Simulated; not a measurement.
# Ce6C3B2Br3, LDA: a self-consistent calculation at fixed positions

Program: an electronic-structure code (development build), plane waves with its own PAW datasets. The cell is a slab in vacuum. It was generated, and needn't be a real material.

## Input

Lengths are in Å, energies in eV and positions fractional. Keys for the starting density, mixing and convergence are left out.

```yaml
crystal:
  lattice:
    - [10.897614, 0.0, 0.0]
    - [-3.626265, 8.18799, 0.0]
    - [0.0, 0.0, 18.99468639]
  atoms:
    - { symbol: Ce, position: [0.208572, 0.375393, 0.4633037] }
    - { symbol: Ce, position: [0.796424, 0.648312, 0.44749357] }
    - { symbol: Ce, position: [0.505122, 0.279711, 0.54752672] }
    - { symbol: Ce, position: [0.543349, 0.721948, 0.53773125] }
    - { symbol: C, position: [0.511874, 0.511272, 0.45602877] }
    - { symbol: B, position: [0.085908, 0.103701, 0.54807217] }
    - { symbol: B, position: [0.945341, 0.8795, 0.54628432] }
    - { symbol: Br, position: [0.199833, 0.628807, 0.54717863] }
    - { symbol: Br, position: [0.811524, 0.343246, 0.55250643] }
    - { symbol: Br, position: [0.494165, 0.994799, 0.44769092] }
    - { symbol: Ce, position: [0.166911, 0.948223, 0.45119047] }
    - { symbol: Ce, position: [0.854068, 0.061428, 0.44870489] }
    - { symbol: C, position: [0.221159, 0.135212, 0.54322455] }
    - { symbol: C, position: [0.800406, 0.825698, 0.55003795] }
kpoints:
  mp_grid: { grid: [2, 3, 1], shift: [0.0, 0.0, 0.0] }
magnetization:
  spin_polarized: false
scf:
  occupations: { method: fermi_dirac }
  lower_state_search: "off"
hamiltonian:
  pseudopotentials: { kind: paw }
  xc: lda
efield:
  axis: 3
  dipole_correction: true
  amplitude: 0.085
basis:
  ecutwfc: 420
```

## Result

- Free energy: -47488.3150 eV per cell, -3392.0225 eV per atom (its zero depends on the PAW datasets)
- Energy extrapolated to zero smearing: -47487.2970 eV per cell
- Valence electrons: 111
- k-points at the start of the run: 4
- Spin: not polarised

Electrons near each atom are the smooth valence density's integral over a sphere (radii in Å: Ce 1.40, C 1.06, B 1.15, Br 1.40). The spheres may overlap, only waves up to 11 Å⁻¹ are summed, and the values aren't ionic charges.

| Atom | Electrons |
|---|---|
| Ce 1 | 9.30 |
| Ce 2 | 9.32 |
| Ce 3 | 9.25 |
| Ce 4 | 9.38 |
| C 5 | 3.37 |
| B 6 | 3.23 |
| B 7 | 3.05 |
| Br 8 | 6.06 |
| Br 9 | 6.01 |
| Br 10 | 6.04 |
| Ce 11 | 9.37 |
| Ce 12 | 9.28 |
| C 13 | 3.95 |
| C 14 | 3.82 |

Long-wave Fourier components of the smooth valence density, as the integral over the cell of the density times exp(-iG·r), in electrons:

| h k l | d, Å | Re | Im |
|---|---|---|---|
| 0 0 1 | 18.995 | -104 | -2.52 |
| 1 0 0 | 9.964 | -1.92 | 1.65 |
| 0 0 2 | 9.497 | 83.8 | 3.98 |
| 1 0 1 | 8.824 | 2.10 | -4.93 |
| 1 0 -1 | 8.824 | 2.15 | 2.57 |
| 0 1 0 | 8.188 | 5.28 | 1.06 |
| 1 -1 0 | 8.148 | 20.6 | -1.07 |
| 0 1 1 | 7.519 | -3.21 | -5.04 |
| 0 1 -1 | 7.519 | -6.15 | 3.07 |
| 1 -1 1 | 7.488 | -19.0 | -1.58 |
| 1 -1 -1 | 7.488 | -19.9 | 3.03 |
| 1 0 2 | 6.875 | -2.37 | 6.54 |
| 1 0 -2 | 6.875 | -2.66 | -6.64 |
| 0 0 3 | 6.332 | -57.1 | -4.13 |

This state isn't known to be the ground state. Spin polarisation was switched off, and a magnetic state may lie much lower.
